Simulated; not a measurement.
# Cl6Fe2, r2SCANh: a self-consistent calculation at fixed positions

Program: an electronic-structure code (development build), plane waves with its own PAW datasets. The cell is a known structure type with other elements put in, at an estimated volume. It was generated, and needn't be a real material.

## Input

Lengths are in Å, energies in eV and positions fractional. Keys for the starting density, mixing and convergence are left out.

```yaml
crystal:
  lattice:
    - [6.104731, 0.0, 0.0]
    - [-3.052365, 5.286856, 0.0]
    - [0.0, 0.0, 5.634293]
  atoms:
    - { symbol: Cl, position: [0.31, 0.0, 0.25] }
    - { symbol: Cl, position: [0.31, 0.31, 0.75] }
    - { symbol: Cl, position: [0.0, 0.31, 0.25] }
    - { symbol: Cl, position: [0.69, 0.0, 0.75] }
    - { symbol: Cl, position: [0.69, 0.69, 0.25] }
    - { symbol: Cl, position: [0.0, 0.69, 0.75] }
    - { symbol: Fe, position: [0.0, 0.0, 0.0] }
    - { symbol: Fe, position: [0.0, 0.0, 0.5] }
kpoints:
  mp_grid: { grid: [2, 2, 2], shift: [0, 0, 0] }
magnetization:
  spin_polarized: false
scf:
  occupations: { method: fermi_dirac, width: 0.1014 }
hamiltonian:
  pseudopotentials: { kind: paw }
  xc: r2scanh
basis:
  ecutwfc: 500
```

## Result

The hybrid ran on the mesh above. Its free energy and density were then corrected to a 4×4×3 mesh, by adding the change that an r2SCAN run showed between the two meshes.

- Free energy: -15474.9104 eV per cell, -1934.3638 eV per atom (its zero depends on the PAW datasets)
- Valence electrons: 74
- k-points at the start of the run: 4
- Spin: not polarised

Electrons near each atom are the smooth valence density's integral over a sphere (radii in Å: Cl 1.28, Fe 1.40). The spheres may overlap, only waves up to 11 Å⁻¹ are summed, and the values aren't ionic charges.

| Atom | Electrons |
|---|---|
| Cl 1 | 6.18 |
| Cl 2 | 6.18 |
| Cl 3 | 6.18 |
| Cl 4 | 6.18 |
| Cl 5 | 6.18 |
| Cl 6 | 6.18 |
| Fe 7 | 15.59 |
| Fe 8 | 15.59 |

Long-wave Fourier components of the smooth valence density, as the integral over the cell of the density times exp(-iG·r), in electrons:

| h k l | d, Å | Re | Im |
|---|---|---|---|
| 0 1 0 | 5.287 | 30.8 | 0.00 |
| 1 0 0 | 5.287 | 30.8 | 0.00 |
| 1 -1 0 | 5.287 | 30.8 | 0.00 |
| 1 1 0 | 3.052 | 12.5 | 0.00 |
| 2 -1 0 | 3.052 | 12.5 | 0.00 |
| 1 -2 0 | 3.052 | 12.5 | 0.00 |
| 0 0 2 | 2.817 | 2.69 | 0.00 |
| 1 1 1 | 2.684 | -14.6 | 0.00 |
| 1 1 -1 | 2.684 | 14.6 | 0.00 |
| 2 -1 1 | 2.684 | 14.6 | 0.00 |
| 2 -1 -1 | 2.684 | -14.6 | 0.00 |
| 1 -2 1 | 2.684 | -14.6 | 0.00 |
| 1 -2 -1 | 2.684 | 14.6 | 0.00 |
| 0 2 0 | 2.643 | 17.9 | 0.00 |

This state isn't known to be the ground state. Spin polarisation was switched off, and a magnetic state may lie much lower.
